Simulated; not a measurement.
# Gd4Se4O4, PBE +U: a self-consistent calculation at fixed positions

Program: an electronic-structure code (development build), plane waves with its own PAW datasets. The cell is a known structure type with other elements put in, at an estimated volume. It was generated, and needn't be a real material.

## Input

Lengths are in Å, energies in eV and positions fractional. Keys for the starting density, mixing and convergence are left out.

```yaml
crystal:
  lattice:
    - [4.10276512, 4.10276512, 0.0]
    - [4.10276512, -4.10276512, 0.0]
    - [0.0, 0.0, 7.33560628]
  atoms:
    - { symbol: Gd, position: [0.25, 0.0, 0.18833] }
    - { symbol: Gd, position: [0.75, 0.5, 0.18833] }
    - { symbol: Gd, position: [0.25, 0.5, 0.81167] }
    - { symbol: Gd, position: [0.75, 0.0, 0.81167] }
    - { symbol: Se, position: [0.25, 0.0, 0.63272] }
    - { symbol: Se, position: [0.75, 0.5, 0.63272] }
    - { symbol: Se, position: [0.25, 0.5, 0.36728] }
    - { symbol: Se, position: [0.75, 0.0, 0.36728] }
    - { symbol: O, position: [0.0, 0.75, 0.0] }
    - { symbol: O, position: [0.5, 0.25, 0.0] }
    - { symbol: O, position: [0.0, 0.25, 0.0] }
    - { symbol: O, position: [0.5, 0.75, 0.0] }
kpoints:
  mp_grid: { grid: [3, 3, 3], shift: [0.0, 0.0, 0.0] }
magnetization:
  spin_polarized: true
scf:
  occupations: { method: fermi_dirac }
hamiltonian:
  pseudopotentials: { kind: paw }
  xc: pbe
  hubbard:
    projectors: all-electron-ortho-atomic
    sites:
      - { species: Gd, l: f, u_eff: 2.52 }
      - { species: Se, l: p, u_eff: 0.0 }
    v: [{ species: [Gd, Se], l: [f, p], v: 1.22, r_cut: 3.821 }]
basis:
  ecutwfc: 420
```

## Result

- Free energy: -61490.1949 eV per cell, -5124.1829 eV per atom (its zero depends on the PAW datasets)
- Energy extrapolated to zero smearing: -61490.0344 eV per cell
- Valence electrons: 160
- k-points at the start of the run: 6
- Spin: collinear
- Total spin moment of the cell: about 25.5 μB

Electrons near each atom are the smooth valence density's integral over a sphere (radii in Å: Gd 1.40, Se 1.40, O 0.95). The spheres may overlap, only waves up to 11 Å⁻¹ are summed, and the values aren't ionic charges. The spin moments are the program's own, from other spheres that don't overlap.

| Atom | Electrons | Spin moment, μB |
|---|---|---|
| Gd 1 | 15.57 | 6.87 |
| Gd 2 | 15.57 | 6.87 |
| Gd 3 | 15.57 | 6.87 |
| Gd 4 | 15.57 | 6.87 |
| Se 5 | 14.82 | -0.40 |
| Se 6 | 14.82 | -0.40 |
| Se 7 | 14.82 | -0.40 |
| Se 8 | 14.82 | -0.40 |
| O 9 | 5.57 | -0.15 |
| O 10 | 5.57 | -0.15 |
| O 11 | 5.57 | -0.15 |
| O 12 | 5.57 | -0.15 |

Long-wave Fourier components of the smooth valence density, as its integral over the cell times exp(-iG·r), in electrons:

| h k l | d, Å | Re | Im |
|---|---|---|---|
| 0 0 1 | 7.336 | 7.39 | 0.00 |
| 0 0 2 | 3.668 | -18.8 | 0.00 |
| 1 1 1 | 3.581 | -8.16 | 0.00 |
| 1 1 -1 | 3.581 | 8.16 | 0.00 |
| 1 -1 1 | 3.581 | -8.16 | 0.00 |
| 1 -1 -1 | 3.581 | 8.16 | 0.00 |
| 0 2 0 | 2.901 | 65.0 | 0.00 |
| 2 0 0 | 2.901 | -65.0 | 0.00 |
| 1 1 2 | 2.734 | -67.3 | 0.00 |
| 1 1 -2 | 2.734 | 67.3 | 0.00 |
| 1 -1 2 | 2.734 | -67.3 | 0.00 |
| 1 -1 -2 | 2.734 | 67.3 | 0.00 |
| 0 2 1 | 2.698 | -29.6 | 0.00 |
| 0 2 -1 | 2.698 | -29.6 | 0.00 |

This state isn't known to be the ground state.
